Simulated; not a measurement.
# Se2Cd4Cl4O6, a composed functional: a self-consistent calculation at fixed positions

Program: an electronic-structure code (development build), plane waves with its own PAW datasets. The cell is a known structure type with other elements put in, at an estimated volume. It was generated, and needn't be a real material.

## Input

Lengths are in Å, energies in eV and positions fractional. Keys for the starting density, mixing and convergence are left out.

```yaml
crystal:
  lattice:
    - [6.277116, 0.0, 0.0]
    - [0.817264, 6.344603, 0.0]
    - [2.852338, 2.57546, 6.805004]
  atoms:
    - { symbol: Se, position: [0.22714, 0.23982, 0.75794] }
    - { symbol: Se, position: [0.77286, 0.76018, 0.24206] }
    - { symbol: Cd, position: [0.71739, 0.55894, 0.73304] }
    - { symbol: Cd, position: [0.28261, 0.44106, 0.26696] }
    - { symbol: Cd, position: [0.27495, 0.82169, 0.53835] }
    - { symbol: Cd, position: [0.72505, 0.17831, 0.46165] }
    - { symbol: Cl, position: [0.14839, 0.07679, 0.24609] }
    - { symbol: Cl, position: [0.85161, 0.92321, 0.75391] }
    - { symbol: Cl, position: [0.69513, 0.30414, 0.08531] }
    - { symbol: Cl, position: [0.30487, 0.69586, 0.91469] }
    - { symbol: O, position: [0.5112, 0.3359, 0.7027] }
    - { symbol: O, position: [0.4888, 0.6641, 0.2973] }
    - { symbol: O, position: [0.3342, 0.1641, 0.5339] }
    - { symbol: O, position: [0.6658, 0.8359, 0.4661] }
    - { symbol: O, position: [0.0931, 0.5028, 0.6465] }
    - { symbol: O, position: [0.9069, 0.4972, 0.3535] }
kpoints:
  mp_grid: { grid: [3, 3, 3], shift: [0.5, 0.5, 0.0] }
magnetization:
  spin_polarized: false
scf:
  occupations: { method: fermi_dirac }
  lower_state_search: "off"
hamiltonian:
  pseudopotentials: { kind: paw }
  xc: { exchange: { rpw86: 0.39, pbe: 0.61 }, correlation: lda }
basis:
  ecutwfc: 420
```

## Result

- Free energy: -52230.0642 eV per cell, -3264.3790 eV per atom (its zero depends on the PAW datasets)
- Energy extrapolated to zero smearing: -52230.0642 eV per cell
- Valence electrons: 176
- k-points at the start of the run: 14
- Spin: not polarised

Electrons near each atom are the smooth valence density's integral over a sphere (radii in Å: Se 1.40, Cd 1.40, Cl 1.28, O 0.95). The spheres may overlap, only waves up to 11 Å⁻¹ are summed, and the values aren't ionic charges.

| Atom | Electrons |
|---|---|
| Se 1 | 15.61 |
| Se 2 | 15.61 |
| Cd 3 | 18.70 |
| Cd 4 | 18.70 |
| Cd 5 | 18.71 |
| Cd 6 | 18.71 |
| Cl 7 | 6.29 |
| Cl 8 | 6.29 |
| Cl 9 | 6.29 |
| Cl 10 | 6.29 |
| O 11 | 5.70 |
| O 12 | 5.70 |
| O 13 | 5.72 |
| O 14 | 5.72 |
| O 15 | 5.70 |
| O 16 | 5.70 |

Long-wave Fourier components of the smooth valence density, as its integral over the cell times exp(-iG·r), in electrons:

| h k l | d, Å | Re | Im |
|---|---|---|---|
| 0 0 1 | 6.805 | -48.1 | 0.00 |
| 0 1 0 | 5.934 | -20.4 | 0.00 |
| 1 0 0 | 5.844 | -13.2 | 0.00 |
| 0 1 1 | 5.550 | -4.01 | 0.00 |
| 1 0 1 | 5.461 | 10.0 | 0.00 |
| 1 1 1 | 4.715 | 14.7 | 0.00 |
| 1 -1 0 | 4.184 | 13.9 | 0.00 |
| 1 1 0 | 4.143 | -5.07 | 0.00 |
| 0 1 -1 | 3.848 | -17.3 | 0.00 |
| 1 0 -1 | 3.829 | 1.96 | 0.00 |
| 1 1 2 | 3.654 | 36.8 | 0.00 |
| 1 -1 -1 | 3.569 | -3.95 | 0.00 |
| 1 -1 1 | 3.560 | 44.8 | 0.00 |
| 0 1 2 | 3.542 | 40.8 | 0.00 |

This state isn't known to be the ground state.
